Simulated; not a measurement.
# K2MnSe2O6, PBE: a self-consistent calculation at fixed positions

Program: an electronic-structure code (development build), plane waves with its own PAW datasets. The cell is a crystal's, with a point defect. It was generated, and needn't be a real material.

## Input

Lengths are in Å, energies in eV and positions fractional. Keys for the starting density, mixing and convergence are left out.

```yaml
crystal:
  lattice:
    - [2.784661, 4.956846, -0.075774]
    - [-2.849406, 4.994227, 0.040577]
    - [-0.107354, -3.339544, 6.219965]
  atoms:
    - { symbol: K, position: [0.224999, 0.184661, 0.586389], spin: 0.0 }
    - { symbol: K, position: [0.793257, 0.809042, 0.404517], spin: 0.0 }
    - { symbol: Mn, position: [0.024077, 0.982135, 0.999095], spin: 4.5 }
    - { symbol: Se, position: [0.629651, 0.626748, 0.877767], spin: 0.0 }
    - { symbol: O, position: [0.420647, 0.365551, 0.130039], spin: 0.0 }
    - { symbol: O, position: [0.754386, 0.266928, 0.737031], spin: 0.0 }
    - { symbol: O, position: [0.735365, 0.749451, 0.766214], spin: 0.0 }
    - { symbol: O, position: [0.279997, 0.756934, 0.765879], spin: 0.0 }
    - { symbol: Se, position: [0.274933, 0.711524, 0.245538], spin: 0.0 }
    - { symbol: O, position: [0.712711, 0.243462, 0.216129], spin: 0.0 }
    - { symbol: O, position: [0.221114, 0.264511, 0.224775], spin: 0.0 }
kpoints:
  mp_grid: { grid: [4, 4, 3], shift: [0.0, 0.5, 0.5] }
magnetization:
  spin_polarized: true
scf:
  occupations: { method: fermi_dirac }
hamiltonian:
  pseudopotentials: { kind: paw }
  xc: pbe
total_charge: -2
basis:
  ecutwfc: 420
```

## Result

- Free energy: -21293.9051 eV per cell, -1935.8096 eV per atom (its zero depends on the PAW datasets)
- Energy extrapolated to zero smearing: -21293.8663 eV per cell
- Valence electrons: 103
- k-points at the start of the run: 24
- Spin: collinear
- Total spin moment of the cell: about 4.6 μB

Electrons near each atom are the smooth valence density's integral over a sphere (radii in Å: K 1.40, Mn 1.40, Se 1.40, O 0.95). The spheres may overlap, only waves up to 11 Å⁻¹ are summed, and the values aren't ionic charges. The spin moments are the program's own, from other spheres that don't overlap.

| Atom | Electrons | Spin moment, μB |
|---|---|---|
| K 1 | 7.94 | 0.00 |
| K 2 | 7.96 | 0.01 |
| Mn 3 | 14.35 | 3.70 |
| Se 4 | 16.97 | 0.01 |
| O 5 | 5.96 | 0.01 |
| O 6 | 5.69 | 0.02 |
| O 7 | 5.82 | 0.03 |
| O 8 | 5.85 | 0.03 |
| Se 9 | 15.99 | 0.00 |
| O 10 | 5.80 | 0.04 |
| O 11 | 5.54 | 0.15 |

Long-wave Fourier components of the smooth valence density, as its integral over the cell times exp(-iG·r), in electrons:

| h k l | d, Å | Re | Im |
|---|---|---|---|
| 0 0 1 | 6.204 | 18.0 | -3.46 |
| 1 1 -1 | 4.816 | 1.07 | 2.28 |
| 0 1 0 | 4.803 | 1.28 | 14.8 |
| 1 0 0 | 4.668 | -1.87 | -3.08 |
| 1 0 -1 | 4.388 | 20.2 | 5.31 |
| 1 1 0 | 4.374 | 20.1 | -8.35 |
| 0 1 -1 | 4.298 | 4.76 | 6.00 |
| 0 1 1 | 3.440 | -5.75 | 4.20 |
| 1 1 -2 | 3.411 | -19.2 | 2.44 |
| 1 0 1 | 3.300 | -17.4 | 0.44 |
| 0 0 2 | 3.102 | -17.9 | 3.97 |
| 1 0 -2 | 3.016 | 32.1 | 7.79 |
| 1 1 1 | 2.970 | 34.6 | -12.2 |
| 0 1 -2 | 2.925 | 38.3 | -1.03 |

This state isn't known to be the ground state.
